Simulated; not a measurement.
# Rb2KF6V, PBE: a self-consistent calculation at fixed positions

Program: an electronic-structure code (development build), plane waves with its own PAW datasets. The cell is disordered. It was generated, and needn't be a real material.

## Input

Lengths are in Å, energies in eV and positions fractional. Keys for the starting density, mixing and convergence are left out.

```yaml
crystal:
  lattice:
    - [6.138185, 1.07994, -0.378895]
    - [0.576553, 5.460499, 0.672479]
    - [-0.894074, 1.353886, 6.056348]
  atoms:
    - { symbol: Rb, position: [0.689792, 0.998076, 0.374097] }
    - { symbol: Rb, position: [0.155941, 0.558836, 0.247182] }
    - { symbol: K, position: [0.011742, 0.313526, 0.792775] }
    - { symbol: F, position: [0.440635, 0.458721, 0.986855] }
    - { symbol: F, position: [0.673387, 0.737993, 0.923699] }
    - { symbol: F, position: [0.595642, 0.548716, 0.371434] }
    - { symbol: F, position: [0.797648, 0.408606, 0.0964] }
    - { symbol: F, position: [0.392791, 0.782558, 0.821552] }
    - { symbol: F, position: [0.132448, 0.055934, 0.243181] }
    - { symbol: V, position: [0.53694, 0.198867, 0.781224] }
kpoints:
  mp_grid: { grid: [3, 4, 3], shift: [0.0, 0.0, 0.0] }
magnetization:
  spin_polarized: false
scf:
  occupations: { method: fermi_dirac }
  lower_state_search: "off"
hamiltonian:
  pseudopotentials: { kind: paw }
  xc: pbe
basis:
  ecutwfc: 420
```

## Result

- Free energy: -15826.8219 eV per cell, -1582.6822 eV per atom (its zero depends on the PAW datasets)
- Energy extrapolated to zero smearing: -15826.6183 eV per cell
- Valence electrons: 82
- k-points at the start of the run: 19
- Spin: not polarised

Electrons near each atom are the smooth valence density's integral over a sphere (radii in Å: Rb 1.40, K 1.40, F 0.96, V 1.40). The spheres may overlap, only waves up to 11 Å⁻¹ are summed, and the values aren't ionic charges.

| Atom | Electrons |
|---|---|
| Rb 1 | 7.48 |
| Rb 2 | 7.50 |
| K 3 | 7.86 |
| F 4 | 6.65 |
| F 5 | 6.63 |
| F 6 | 6.62 |
| F 7 | 6.64 |
| F 8 | 6.64 |
| F 9 | 6.65 |
| V 10 | 11.54 |

Long-wave Fourier components of the smooth valence density, as its integral over the cell times exp(-iG·r), in electrons:

| h k l | d, Å | Re | Im |
|---|---|---|---|
| 1 0 0 | 5.799 | -15.6 | 7.03 |
| 0 0 1 | 5.731 | 15.7 | -0.03 |
| 0 1 0 | 4.939 | -9.72 | -6.81 |
| 1 0 -1 | 4.765 | -3.21 | 12.7 |
| 0 1 1 | 4.725 | -3.70 | 2.72 |
| 1 1 0 | 4.608 | 3.19 | -6.63 |
| 1 1 1 | 3.862 | -1.03 | -12.6 |
| 1 0 1 | 3.620 | -3.78 | -12.2 |
| 1 -1 -1 | 3.492 | 2.98 | 8.10 |
| 1 1 -1 | 3.370 | 3.11 | 0.73 |
| 1 -1 0 | 3.256 | 0.94 | 3.05 |
| 0 1 -1 | 3.193 | -13.0 | -4.46 |
| 0 1 2 | 3.022 | -17.2 | 11.6 |
| 2 1 0 | 2.979 | -4.46 | -17.1 |

This state isn't known to be the ground state.
